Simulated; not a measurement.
# Sb4V2, r2SCAN: a self-consistent calculation at fixed positions

Program: an electronic-structure code (development build), plane waves with its own PAW datasets. The cell is strained, with displaced atoms. It was generated, and needn't be a real material.

## Input

Lengths are in Å, energies in eV and positions fractional. Keys for the starting density, mixing and convergence are left out.

```yaml
crystal:
  lattice:
    - [-3.270684, 3.114437, 2.607582]
    - [3.42416, -3.311625, 3.015305]
    - [3.328624, 3.369564, -2.836856]
  atoms:
    - { symbol: Sb, position: [0.702734, 0.199077, 0.843375] }
    - { symbol: Sb, position: [0.220457, 0.398906, 0.539568] }
    - { symbol: Sb, position: [0.341868, 0.855783, 0.12726] }
    - { symbol: Sb, position: [0.891168, 0.712307, 0.524693] }
    - { symbol: V, position: [0.293146, 0.259789, 0.022871] }
    - { symbol: V, position: [0.742812, 0.711169, 0.999959] }
kpoints:
  mp_grid: { grid: [5, 4, 4], shift: [0.0, 0.5, 0.0] }
magnetization:
  spin_polarized: false
scf:
  occupations: { method: fermi_dirac, width: 0.0127 }
  lower_state_search: "off"
hamiltonian:
  pseudopotentials: { kind: paw }
  xc: r2scan
basis:
  ecutwfc: 500
```

## Result

- Free energy: -31829.8299 eV per cell, -5304.9716 eV per atom (its zero depends on the PAW datasets)
- Energy extrapolated to zero smearing: -31829.8290 eV per cell
- Valence electrons: 86
- k-points at the start of the run: 40
- Spin: not polarised

Electrons near each atom are the smooth valence density's integral over a sphere (radii in Å: Sb 1.40, V 1.40). The spheres may overlap, only waves up to 11 Å⁻¹ are summed, and the values aren't ionic charges.

| Atom | Electrons |
|---|---|
| Sb 1 | 13.20 |
| Sb 2 | 13.19 |
| Sb 3 | 13.25 |
| Sb 4 | 13.17 |
| V 5 | 12.28 |
| V 6 | 12.38 |

Long-wave Fourier components of the smooth valence density, as its integral over the cell times exp(-iG·r), in electrons:

| h k l | d, Å | Re | Im |
|---|---|---|---|
| 0 0 1 | 4.718 | 12.9 | 4.55 |
| 1 -1 0 | 4.622 | 7.52 | -5.08 |
| 0 1 0 | 4.432 | -4.42 | 2.15 |
| 0 1 -1 | 4.395 | 1.31 | 0.34 |
| 1 0 -1 | 4.200 | -4.36 | -0.33 |
| 1 0 0 | 4.096 | -1.89 | -2.17 |
| 1 -1 -1 | 3.372 | -0.79 | -3.32 |
| 1 -1 1 | 3.236 | -4.37 | -4.54 |
| 1 1 -1 | 2.803 | 14.7 | -15.5 |
| 1 -2 0 | 2.714 | -25.6 | -6.55 |
| 0 1 1 | 2.674 | 20.3 | -6.29 |
| 1 -2 1 | 2.668 | 19.8 | 4.29 |
| 0 1 -2 | 2.649 | -22.0 | 4.90 |
| 1 0 -2 | 2.639 | 23.7 | -4.44 |

This state isn't known to be the ground state.
